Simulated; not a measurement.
# O9BaNb2Sb2, a composed functional: a self-consistent calculation at fixed positions

Program: an electronic-structure code (development build), plane waves with its own PAW datasets. The cell is a known structure type with other elements put in, at an estimated volume. It was generated, and needn't be a real material.

## Input

Lengths are in Å, energies in eV and positions fractional. Keys for the starting density, mixing and convergence are left out.

```yaml
crystal:
  lattice:
    - [0.0, 3.860378, 0.0]
    - [3.860378, 0.0, 0.0]
    - [1.930189, 1.930189, -12.577862]
  atoms:
    - { symbol: O, position: [0.34032, 0.34032, 0.31936] }
    - { symbol: O, position: [0.65968, 0.65968, 0.68064] }
    - { symbol: Ba, position: [0.0, 0.0, 0.0] }
    - { symbol: Nb, position: [0.412, 0.412, 0.176] }
    - { symbol: Nb, position: [0.588, 0.588, 0.824] }
    - { symbol: O, position: [0.5, 0.5, 0.0] }
    - { symbol: O, position: [0.75, 0.25, 0.5] }
    - { symbol: O, position: [0.25, 0.75, 0.5] }
    - { symbol: O, position: [0.92127, 0.42127, 0.15746] }
    - { symbol: O, position: [0.42127, 0.92127, 0.15746] }
    - { symbol: O, position: [0.07873, 0.57873, 0.84254] }
    - { symbol: O, position: [0.57873, 0.07873, 0.84254] }
    - { symbol: Sb, position: [0.20187, 0.20187, 0.59626] }
    - { symbol: Sb, position: [0.79813, 0.79813, 0.40374] }
kpoints:
  mp_grid: { grid: [5, 5, 2], shift: [0.5, 0.5, 0.5] }
magnetization:
  spin_polarized: false
scf:
  occupations: { method: fermi_dirac, width: 0.0229 }
  lower_state_search: "off"
hamiltonian:
  pseudopotentials: { kind: paw }
  xc: { exchange: pbe, correlation: pbe }
basis:
  ecutwfc: 420
```

## Result

- Free energy: -33137.5709 eV per cell, -2366.9693 eV per atom (its zero depends on the PAW datasets)
- Energy extrapolated to zero smearing: -33137.5709 eV per cell
- Valence electrons: 120
- k-points at the start of the run: 15
- Spin: not polarised

Electrons near each atom are the smooth valence density's integral over a sphere (radii in Å: O 0.95, Ba 1.40, Nb 1.40, Sb 1.40). The spheres may overlap, only waves up to 11 Å⁻¹ are summed, and the values aren't ionic charges.

| Atom | Electrons |
|---|---|
| O 1 | 5.71 |
| O 2 | 5.71 |
| Ba 3 | 7.50 |
| Nb 4 | 12.47 |
| Nb 5 | 12.47 |
| O 6 | 5.71 |
| O 7 | 5.64 |
| O 8 | 5.64 |
| O 9 | 5.82 |
| O 10 | 5.82 |
| O 11 | 5.82 |
| O 12 | 5.82 |
| Sb 13 | 12.74 |
| Sb 14 | 12.74 |

Long-wave Fourier components of the smooth valence density, as its integral over the cell times exp(-iG·r), in electrons:

| h k l | d, Å | Re | Im |
|---|---|---|---|
| 0 0 1 | 12.578 | -1.00 | 0.00 |
| 0 0 2 | 6.289 | 4.32 | 0.00 |
| 0 0 3 | 4.193 | -22.0 | 0.00 |
| 0 1 0 | 3.816 | -13.5 | 0.00 |
| 0 1 1 | 3.816 | -13.5 | 0.00 |
| 1 0 0 | 3.816 | -13.5 | 0.00 |
| 1 0 1 | 3.816 | -13.5 | 0.00 |
| 0 1 2 | 3.507 | -4.77 | 0.00 |
| 0 1 -1 | 3.507 | -4.77 | 0.00 |
| 1 0 2 | 3.507 | -4.77 | 0.00 |
| 1 0 -1 | 3.507 | -4.77 | 0.00 |
| 0 0 4 | 3.144 | -14.2 | 0.00 |
| 0 1 3 | 3.063 | 26.5 | 0.00 |
| 0 1 -2 | 3.063 | 26.5 | 0.00 |

This state isn't known to be the ground state.
